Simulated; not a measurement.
# Sr2GaTaO6, a composed functional: a self-consistent calculation at fixed positions

Program: an electronic-structure code (development build), plane waves with its own PAW datasets. The cell is a slab in vacuum. It was generated, and needn't be a real material.

## Input

Lengths are in Å, energies in eV and positions fractional. Keys for the starting density, mixing and convergence are left out.

```yaml
crystal:
  lattice:
    - [5.48604, 0.0, 0.0]
    - [2.546633, -5.02051, 0.0]
    - [0.0, 0.0, 12.678885]
  atoms:
    - { symbol: Sr, position: [0.14422, 0.100798, 0.135704] }
    - { symbol: Sr, position: [0.500412, 0.425605, 0.309513] }
    - { symbol: Ga, position: [0.812795, 0.769557, 0.224032] }
    - { symbol: Ta, position: [0.458591, 0.451522, 0.048539] }
    - { symbol: O, position: [0.491049, 0.930139, 0.307795] }
    - { symbol: O, position: [0.137778, 0.621234, 0.133829] }
    - { symbol: O, position: [0.994196, 0.945628, 0.305265] }
    - { symbol: O, position: [0.025458, 0.436536, 0.316631] }
    - { symbol: O, position: [0.634318, 0.596529, 0.135628] }
    - { symbol: O, position: [0.625337, 0.104126, 0.127619] }
kpoints:
  mp_grid: { grid: [4, 4, 1], shift: [0.5, 0.0, 0.0] }
magnetization:
  spin_polarized: false
scf:
  occupations: { method: fermi_dirac }
  lower_state_search: "off"
hamiltonian:
  pseudopotentials: { kind: paw }
  xc: { exchange: r2scan, correlation: pbe }
basis:
  ecutwfc: 500
```

## Result

- Free energy: -24253.1854 eV per cell, -2425.3185 eV per atom (its zero depends on the PAW datasets)
- Energy extrapolated to zero smearing: -24253.0693 eV per cell
- Valence electrons: 82
- k-points at the start of the run: 8
- Spin: not polarised

Electrons near each atom are the smooth valence density's integral over a sphere (radii in Å: Sr 1.40, Ga 1.40, Ta 1.40, O 0.95). The spheres may overlap, only waves up to 11 Å⁻¹ are summed, and the values aren't ionic charges.

| Atom | Electrons |
|---|---|
| Sr 1 | 8.01 |
| Sr 2 | 7.95 |
| Ga 3 | 12.82 |
| Ta 4 | 11.51 |
| O 5 | 5.54 |
| O 6 | 5.76 |
| O 7 | 5.50 |
| O 8 | 5.50 |
| O 9 | 5.78 |
| O 10 | 5.69 |

Long-wave Fourier components of the smooth valence density, as its integral over the cell times exp(-iG·r), in electrons:

| h k l | d, Å | Re | Im |
|---|---|---|---|
| 0 0 1 | 12.679 | 21.7 | -61.8 |
| 0 0 2 | 6.339 | -23.6 | -17.3 |
| 0 1 0 | 5.021 | -7.35 | 6.39 |
| 1 0 0 | 4.893 | -6.09 | 4.93 |
| 1 1 0 | 4.734 | -0.09 | 10.1 |
| 0 1 1 | 4.668 | 1.85 | 0.33 |
| 0 1 -1 | 4.668 | -15.0 | -1.79 |
| 1 0 1 | 4.564 | -0.75 | -1.54 |
| 1 0 -1 | 4.564 | -14.4 | -0.62 |
| 1 1 1 | 4.435 | 12.6 | 10.2 |
| 1 1 -1 | 4.435 | -0.31 | -0.87 |
| 0 0 3 | 4.226 | 2.45 | -1.10 |
| 0 1 2 | 3.936 | -5.25 | -9.01 |
| 0 1 -2 | 3.936 | -9.69 | -13.3 |

This state isn't known to be the ground state.
